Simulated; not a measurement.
# Pt3Lu, PBE: a self-consistent calculation at fixed positions

Program: an electronic-structure code (development build), plane waves with its own PAW datasets. The cell matches entry 1523563 of the Crystallography Open Database, at 1.044 times its volume per atom.

## Input

Lengths are in Å, energies in eV and positions fractional. Keys for the starting density, mixing and convergence are left out.

```yaml
crystal:
  lattice:
    - [4.085931, 0.0, 0.0]
    - [0.0, 4.085931, 0.0]
    - [0.0, 0.0, 4.085931]
  atoms:
    - { symbol: Pt, position: [0.0, 0.5, 0.5] }
    - { symbol: Pt, position: [0.5, 0.0, 0.5] }
    - { symbol: Pt, position: [0.5, 0.5, 0.0] }
    - { symbol: Lu, position: [0.0, 0.0, 0.0] }
kpoints:
  mp_grid: { grid: [5, 5, 5], shift: [0.5, 0.5, 0.5] }
magnetization:
  spin_polarized: false
scf:
  occupations: { method: cold, width: 0.0423 }
  lower_state_search: "off"
hamiltonian:
  pseudopotentials: { kind: paw }
  xc: pbe
basis:
  ecutwfc: 420
```

## Result

- Free energy: -52305.5487 eV per cell, -13076.3872 eV per atom (its zero depends on the PAW datasets)
- Energy extrapolated to zero smearing: -52305.5479 eV per cell
- Valence electrons: 79
- k-points at the start of the run: 10
- Spin: not polarised

Electrons near each atom are the smooth valence density's integral over a sphere (radii in Å: Pt 1.40, Lu 1.40). The spheres may overlap, only waves up to 11 Å⁻¹ are summed, and the values aren't ionic charges.

| Atom | Electrons |
|---|---|
| Pt 1 | 17.00 |
| Pt 2 | 17.00 |
| Pt 3 | 17.00 |
| Lu 4 | 23.14 |

Long-wave Fourier components of the smooth valence density, as its integral over the cell times exp(-iG·r), in electrons:

| h k l | d, Å | Re | Im |
|---|---|---|---|
| 0 0 1 | 4.086 | 6.41 | 0.00 |
| 0 1 0 | 4.086 | 6.41 | 0.00 |
| 1 0 0 | 4.086 | 6.41 | 0.00 |
| 0 1 1 | 2.889 | 6.35 | 0.00 |
| 0 1 -1 | 2.889 | 6.35 | 0.00 |
| 1 0 1 | 2.889 | 6.35 | 0.00 |
| 1 0 -1 | 2.889 | 6.35 | 0.00 |
| 1 1 0 | 2.889 | 6.35 | 0.00 |
| 1 -1 0 | 2.889 | 6.35 | 0.00 |
| 1 1 1 | 2.359 | 39.2 | 0.00 |
| 1 1 -1 | 2.359 | 39.2 | 0.00 |
| 1 -1 1 | 2.359 | 39.2 | 0.00 |
| 1 -1 -1 | 2.359 | 39.2 | 0.00 |
| 0 0 2 | 2.043 | 32.6 | 0.00 |

This state isn't known to be the ground state.
